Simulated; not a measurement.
# Sm2Se7Ge2K2, PBE: a self-consistent calculation at fixed positions

Program: an electronic-structure code (development build), plane waves with its own PAW datasets. The cell is a crystal's, with a point defect. It was generated, and needn't be a real material.

## Input

Lengths are in Å, energies in eV and positions fractional. Keys for the starting density, mixing and convergence are left out.

```yaml
crystal:
  lattice:
    - [6.740817, -0.002517, 0.006512]
    - [-0.002598, 6.986178, 0.000234]
    - [-2.780227, 0.001326, 8.474992]
  atoms:
    - { symbol: Sm, position: [0.24695, 0.340768, 0.455448] }
    - { symbol: Sm, position: [0.697211, 0.77975, 0.53324] }
    - { symbol: Se, position: [0.509244, 0.0483, 0.715762] }
    - { symbol: Se, position: [0.536568, 0.46933, 0.317174] }
    - { symbol: Se, position: [0.4753, 0.50813, 0.732168] }
    - { symbol: Se, position: [0.46206, 0.011703, 0.296302] }
    - { symbol: Ge, position: [0.333716, 0.732912, 0.689348] }
    - { symbol: Ge, position: [0.765569, 0.262644, 0.331019] }
    - { symbol: Se, position: [0.931743, 0.247677, 0.175865] }
    - { symbol: Se, position: [0.101201, 0.74079, 0.881667] }
    - { symbol: Se, position: [0.064846, 0.722501, 0.412758] }
    - { symbol: K, position: [0.74114, 0.795619, 0.074609] }
    - { symbol: K, position: [0.248987, 0.269918, 0.948434] }
kpoints:
  mp_grid: { grid: [3, 3, 2], shift: [0.5, 0.5, 0.0] }
magnetization:
  spin_polarized: false
scf:
  occupations: { method: fermi_dirac }
  lower_state_search: "off"
hamiltonian:
  pseudopotentials: { kind: paw }
  xc: pbe
basis:
  ecutwfc: 420
```

## Result

- Free energy: -66436.2113 eV per cell, -5110.4778 eV per atom (its zero depends on the PAW datasets)
- Energy extrapolated to zero smearing: -66435.4006 eV per cell
- Valence electrons: 190
- k-points at the start of the run: 10
- Spin: not polarised

Electrons near each atom are the smooth valence density's integral over a sphere (radii in Å: Sm 1.40, Se 1.40, Ge 1.40, K 1.40). The spheres may overlap, only waves up to 11 Å⁻¹ are summed, and the values aren't ionic charges.

| Atom | Electrons |
|---|---|
| Sm 1 | 13.75 |
| Sm 2 | 13.66 |
| Se 3 | 15.02 |
| Se 4 | 15.41 |
| Se 5 | 15.91 |
| Se 6 | 15.02 |
| Ge 7 | 13.99 |
| Ge 8 | 13.68 |
| Se 9 | 15.39 |
| Se 10 | 14.88 |
| Se 11 | 15.03 |
| K 12 | 7.82 |
| K 13 | 7.80 |

Long-wave Fourier components of the smooth valence density, as its integral over the cell times exp(-iG·r), in electrons:

| h k l | d, Å | Re | Im |
|---|---|---|---|
| 0 0 1 | 8.478 | -34.8 | -11.1 |
| 0 1 0 | 6.986 | -9.52 | 8.70 |
| 1 0 0 | 6.407 | -28.4 | -9.08 |
| 1 0 -1 | 6.105 | -6.59 | 19.2 |
| 0 1 1 | 5.392 | -28.8 | -6.90 |
| 0 1 -1 | 5.391 | 45.0 | -6.26 |
| 1 -1 0 | 4.724 | -9.95 | 3.30 |
| 1 1 0 | 4.720 | 4.15 | 15.9 |
| 1 -1 -1 | 4.599 | 0.16 | -4.91 |
| 1 1 -1 | 4.595 | 19.6 | -8.69 |
| 1 0 1 | 4.485 | 48.4 | -19.7 |
| 0 0 2 | 4.239 | -30.1 | 24.9 |
| 1 0 -2 | 4.184 | 23.7 | -14.6 |
| 1 -1 1 | 3.775 | -1.50 | 3.97 |

This state isn't known to be the ground state.
